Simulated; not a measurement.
# Au2Te8Cu2, r2SCAN: a self-consistent calculation at fixed positions

Program: an electronic-structure code (development build), plane waves with its own PAW datasets. The cell is a known structure type with other elements put in, at an estimated volume. It was generated, and needn't be a real material.

## Input

Lengths are in Å, energies in eV and positions fractional. Keys for the starting density, mixing and convergence are left out.

```yaml
crystal:
  lattice:
    - [4.618479, 0.0, 0.0]
    - [0.0, 7.965219, 0.0]
    - [-0.503177, 0.0, 8.647968]
  atoms:
    - { symbol: Au, position: [0.5, 0.0, 0.0] }
    - { symbol: Au, position: [0.5, 0.5, 0.0] }
    - { symbol: Te, position: [0.0742, 0.25, 0.6384] }
    - { symbol: Te, position: [0.9258, 0.75, 0.3616] }
    - { symbol: Te, position: [0.4162, 0.0013, 0.6951] }
    - { symbol: Te, position: [0.5838, 0.5013, 0.3049] }
    - { symbol: Te, position: [0.5838, 0.9987, 0.3049] }
    - { symbol: Te, position: [0.4162, 0.4987, 0.6951] }
    - { symbol: Cu, position: [0.9752, 0.25, 0.3423] }
    - { symbol: Cu, position: [0.0248, 0.75, 0.6577] }
    - { symbol: Te, position: [0.1445, 0.25, 0.0623] }
    - { symbol: Te, position: [0.8555, 0.75, 0.9377] }
kpoints:
  mp_grid: { grid: [4, 3, 2], shift: [0.5, 0.5, 0.5] }
magnetization:
  spin_polarized: false
scf:
  occupations: { method: gaussian, width: 0.1717 }
  lower_state_search: "off"
hamiltonian:
  pseudopotentials: { kind: paw }
  xc: r2scan
basis:
  ecutwfc: 500
```

## Result

- Free energy: -95547.6712 eV per cell, -7962.3059 eV per atom (its zero depends on the PAW datasets)
- Energy extrapolated to zero smearing: -95547.6711 eV per cell
- Valence electrons: 204
- k-points at the start of the run: 8
- Spin: not polarised

Electrons near each atom are the smooth valence density's integral over a sphere (radii in Å: Au 1.40, Te 1.40, Cu 1.40). The spheres may overlap, only waves up to 11 Å⁻¹ are summed, and the values aren't ionic charges.

| Atom | Electrons |
|---|---|
| Au 1 | 17.98 |
| Au 2 | 17.98 |
| Te 3 | 14.28 |
| Te 4 | 14.28 |
| Te 5 | 14.20 |
| Te 6 | 14.20 |
| Te 7 | 14.20 |
| Te 8 | 14.20 |
| Cu 9 | 18.48 |
| Cu 10 | 18.48 |
| Te 11 | 14.16 |
| Te 12 | 14.16 |

Long-wave Fourier components of the smooth valence density, as the integral over the cell of the density times exp(-iG·r), in electrons:

| h k l | d, Å | Re | Im |
|---|---|---|---|
| 0 0 1 | 8.648 | 3.87 | 0.00 |
| 0 1 1 | 5.859 | -18.6 | 0.00 |
| 0 1 -1 | 5.859 | 18.6 | 0.00 |
| 1 0 0 | 4.611 | -2.72 | 0.00 |
| 0 0 2 | 4.324 | -7.55 | 0.00 |
| 1 0 -1 | 4.170 | -60.6 | 0.00 |
| 1 1 0 | 3.990 | -23.4 | 0.00 |
| 1 -1 0 | 3.990 | 23.4 | 0.00 |
| 0 2 0 | 3.983 | -4.04 | 0.00 |
| 1 0 1 | 3.974 | -5.89 | 0.00 |
| 0 1 2 | 3.800 | -8.56 | 0.00 |
| 0 1 -2 | 3.800 | 8.56 | 0.00 |
| 1 1 -1 | 3.695 | 4.40 | 0.00 |
| 1 -1 -1 | 3.695 | -4.40 | 0.00 |

This state isn't known to be the ground state.
